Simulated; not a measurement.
# SrGaHSi, r2SCAN: a self-consistent calculation at fixed positions

Program: an electronic-structure code (development build), plane waves with its own PAW datasets. The cell matches entry 4124020 of the Crystallography Open Database, at 1.030 times its volume per atom.

## Input

Lengths are in Å, energies in eV and positions fractional. Keys for the starting density, mixing and convergence are left out.

```yaml
crystal:
  lattice:
    - [4.22936553, 0.0, 0.0]
    - [-2.11468276, 3.66273698, 0.0]
    - [0.0, 0.0, 5.05178984]
  atoms:
    - { symbol: Sr, position: [0.0, 0.0, 0.0] }
    - { symbol: Ga, position: [0.6667, 0.3333, 0.5494] }
    - { symbol: H, position: [0.6667, 0.3333, 0.9031] }
    - { symbol: Si, position: [0.3333, 0.6667, 0.4444] }
kpoints:
  mp_grid: { grid: [5, 5, 4], shift: [0.0, 0.0, 0.5] }
magnetization:
  spin_polarized: false
scf:
  occupations: { method: fermi_dirac }
  lower_state_search: "off"
hamiltonian:
  pseudopotentials: { kind: paw }
  xc: r2scan
basis:
  ecutwfc: 500
```

## Result

- Free energy: -8002.3805 eV per cell, -2000.5951 eV per atom (its zero depends on the PAW datasets)
- Energy extrapolated to zero smearing: -8002.3801 eV per cell
- Valence electrons: 28
- k-points at the start of the run: 30
- Spin: not polarised

Electrons near each atom are the smooth valence density's integral over a sphere (radii in Å: Sr 1.40, Ga 1.40, H 0.66, Si 1.40). The spheres may overlap, only waves up to 11 Å⁻¹ are summed, and the values aren't ionic charges.

| Atom | Electrons |
|---|---|
| Sr 1 | 8.02 |
| Ga 2 | 12.22 |
| H 3 | 0.68 |
| Si 4 | 3.30 |

Long-wave Fourier components of the smooth valence density, as its integral over the cell times exp(-iG·r), in electrons:

| h k l | d, Å | Re | Im |
|---|---|---|---|
| 0 0 1 | 5.052 | -5.20 | 3.01 |
| 1 -1 0 | 3.663 | -0.70 | -7.83 |
| 0 1 0 | 3.663 | -0.70 | -7.83 |
| 1 0 0 | 3.663 | -0.70 | 7.83 |
| 1 -1 1 | 2.965 | 12.1 | 4.70 |
| 1 -1 -1 | 2.965 | 5.94 | 7.47 |
| 0 1 1 | 2.965 | 12.1 | 4.70 |
| 0 1 -1 | 2.965 | 5.94 | 7.47 |
| 1 0 1 | 2.965 | 5.94 | -7.47 |
| 1 0 -1 | 2.965 | 12.1 | -4.70 |
| 0 0 2 | 2.526 | 10.9 | -3.87 |
| 1 -2 0 | 2.115 | 10.4 | 0.00 |
| 2 -1 0 | 2.115 | 10.4 | 0.00 |
| 1 1 0 | 2.115 | 10.4 | 0.00 |

This state isn't known to be the ground state.
